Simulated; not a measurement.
# NaCrS2, a composed functional: a self-consistent calculation at fixed positions

Program: an electronic-structure code (development build), plane waves with its own PAW datasets. The cell is strained, with displaced atoms. It was generated, and needn't be a real material.

## Input

Lengths are in Å, energies in eV and positions fractional. Keys for the starting density, mixing and convergence are left out.

```yaml
crystal:
  lattice:
    - [1.905466, 3.136755, -0.006204]
    - [-1.773943, 3.06082, -0.002208]
    - [-0.051147, -2.074733, 6.58117]
  atoms:
    - { symbol: Na, position: [0.501488, 0.501441, 0.482621] }
    - { symbol: Cr, position: [0.035252, 0.055906, 0.037064], spin: 3.0 }
    - { symbol: S, position: [0.187705, 0.316575, 0.780525] }
    - { symbol: S, position: [0.691507, 0.742989, 0.202668] }
kpoints:
  mp_grid: { grid: [3, 4, 2], shift: [0, 0, 0] }
magnetization:
  spin_polarized: true
scf:
  occupations: { method: fermi_dirac }
hamiltonian:
  pseudopotentials: { kind: paw }
  xc:
    exchange: pbe
    correlation: pbe
    exx: [{ coeff: 0.399, omega: 0.905 }, { coeff: 0.031 }]
basis:
  ecutwfc: 420
```

## Result

The hybrid ran on the mesh above. Its free energy and density were then corrected to a 6×6×3 mesh, by adding the change that a PBE run showed between the two meshes.

- Free energy: -6672.0366 eV per cell, -1668.0092 eV per atom (its zero depends on the PAW datasets)
- Valence electrons: 35
- k-points at the start of the run: 14
- Spin: collinear
- Total spin moment of the cell: about 3.0 μB

Electrons near each atom are the smooth valence density's integral over a sphere (radii in Å: Na 1.40, Cr 1.40, S 1.32). The spheres may overlap, only waves up to 11 Å⁻¹ are summed, and the values aren't ionic charges. The spin moments are the program's own, from other spheres that don't overlap.

| Atom | Electrons | Spin moment, μB |
|---|---|---|
| Na 1 | 8.34 | 0.00 |
| Cr 2 | 13.22 | 2.80 |
| S 3 | 5.28 | -0.15 |
| S 4 | 5.57 | -0.06 |

Long-wave Fourier components of the smooth valence density, as the integral over the cell of the density times exp(-iG·r), in electrons:

| h k l | d, Å | Re | Im |
|---|---|---|---|
| 0 0 1 | 6.578 | 6.57 | -3.58 |
| 0 0 2 | 3.289 | 10.0 | -3.48 |
| 1 0 0 | 3.178 | 2.62 | -1.96 |
| 0 1 0 | 3.068 | 0.89 | -2.90 |
| 1 0 -1 | 3.065 | 11.0 | -2.46 |
| 1 1 -1 | 3.061 | 2.06 | -2.33 |
| 0 1 -1 | 2.962 | 10.7 | -0.63 |
| 1 1 0 | 2.952 | 9.37 | -6.14 |
| 1 0 1 | 2.693 | 17.9 | -1.48 |
| 0 1 1 | 2.629 | 16.9 | -4.53 |
| 1 1 -2 | 2.626 | 18.4 | -2.05 |
| 1 0 -2 | 2.500 | 0.32 | 2.82 |
| 0 1 -2 | 2.440 | 1.23 | 2.51 |
| 1 1 1 | 2.433 | -2.00 | -6.70 |

This state isn't known to be the ground state. The atoms' spin moments are those before the correction to the finer mesh. A hybrid can settle in a wrong state on a partly filled d or f shell, so these values are doubtful.
